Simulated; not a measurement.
# Tb4Re2Al4, a composed functional: a self-consistent calculation at fixed positions

Program: an electronic-structure code (development build), plane waves with its own PAW datasets. The cell is a known structure type with other elements put in, at an estimated volume. It was generated, and needn't be a real material.

## Input

Lengths are in Å, energies in eV and positions fractional. Keys for the starting density, mixing and convergence are left out.

```yaml
crystal:
  lattice:
    - [7.037403, 0.0, 0.0]
    - [0.0, 7.037403, 0.0]
    - [0.0, 0.0, 3.805066]
  atoms:
    - { symbol: Tb, position: [0.18, 0.68, 0.5] }
    - { symbol: Tb, position: [0.32, 0.18, 0.5] }
    - { symbol: Tb, position: [0.82, 0.32, 0.5] }
    - { symbol: Tb, position: [0.68, 0.82, 0.5] }
    - { symbol: Re, position: [0.0, 0.0, 0.0] }
    - { symbol: Re, position: [0.5, 0.5, 0.0] }
    - { symbol: Al, position: [0.389, 0.889, 0.0] }
    - { symbol: Al, position: [0.111, 0.389, 0.0] }
    - { symbol: Al, position: [0.611, 0.111, 0.0] }
    - { symbol: Al, position: [0.889, 0.611, 0.0] }
kpoints:
  mp_grid: { grid: [3, 3, 5], shift: [0.0, 0.0, 0.0] }
magnetization:
  spin_polarized: false
scf:
  occupations: { method: fermi_dirac }
  lower_state_search: standard
hamiltonian:
  pseudopotentials: { kind: paw }
  xc: { exchange: r2scan, correlation: pbesol }
basis:
  ecutwfc: 500
```

## Result

- Free energy: -63804.6308 eV per cell, -6380.4631 eV per atom (its zero depends on the PAW datasets)
- Energy extrapolated to zero smearing: -63804.4527 eV per cell
- Valence electrons: 118
- k-points at the start of the run: 23 (the crystal's symmetry wasn't imposed)
- Spin: not polarised

Electrons near each atom are the smooth valence density's integral over a sphere (radii in Å: Tb 1.40, Re 1.40, Al 1.40). The spheres may overlap, only waves up to 11 Å⁻¹ are summed, and the values aren't ionic charges.

| Atom | Electrons |
|---|---|
| Tb 1 | 16.99 |
| Tb 2 | 16.99 |
| Tb 3 | 16.99 |
| Tb 4 | 16.99 |
| Re 5 | 13.41 |
| Re 6 | 13.41 |
| Al 7 | 2.65 |
| Al 8 | 2.65 |
| Al 9 | 2.65 |
| Al 10 | 2.65 |

Long-wave Fourier components of the smooth valence density, as its integral over the cell times exp(-iG·r), in electrons:

| h k l | d, Å | Re | Im |
|---|---|---|---|
| 1 1 0 | 4.976 | 8.58 | 0.00 |
| 1 -1 0 | 4.976 | 8.58 | 0.00 |
| 0 0 1 | 3.805 | -29.1 | 0.00 |
| 0 2 0 | 3.519 | -13.0 | 0.00 |
| 2 0 0 | 3.519 | -13.0 | 0.00 |
| 1 2 0 | 3.147 | -31.8 | 0.00 |
| 1 -2 0 | 3.147 | 31.8 | 0.00 |
| 2 1 0 | 3.147 | 31.8 | 0.00 |
| 2 -1 0 | 3.147 | -31.8 | 0.00 |
| 1 1 1 | 3.023 | 23.7 | 0.00 |
| 1 1 -1 | 3.023 | 23.7 | 0.00 |
| 1 -1 1 | 3.023 | 23.7 | 0.00 |
| 1 -1 -1 | 3.023 | 23.7 | 0.00 |
| 0 2 1 | 2.583 | 39.7 | 0.00 |

This state isn't known to be the ground state.
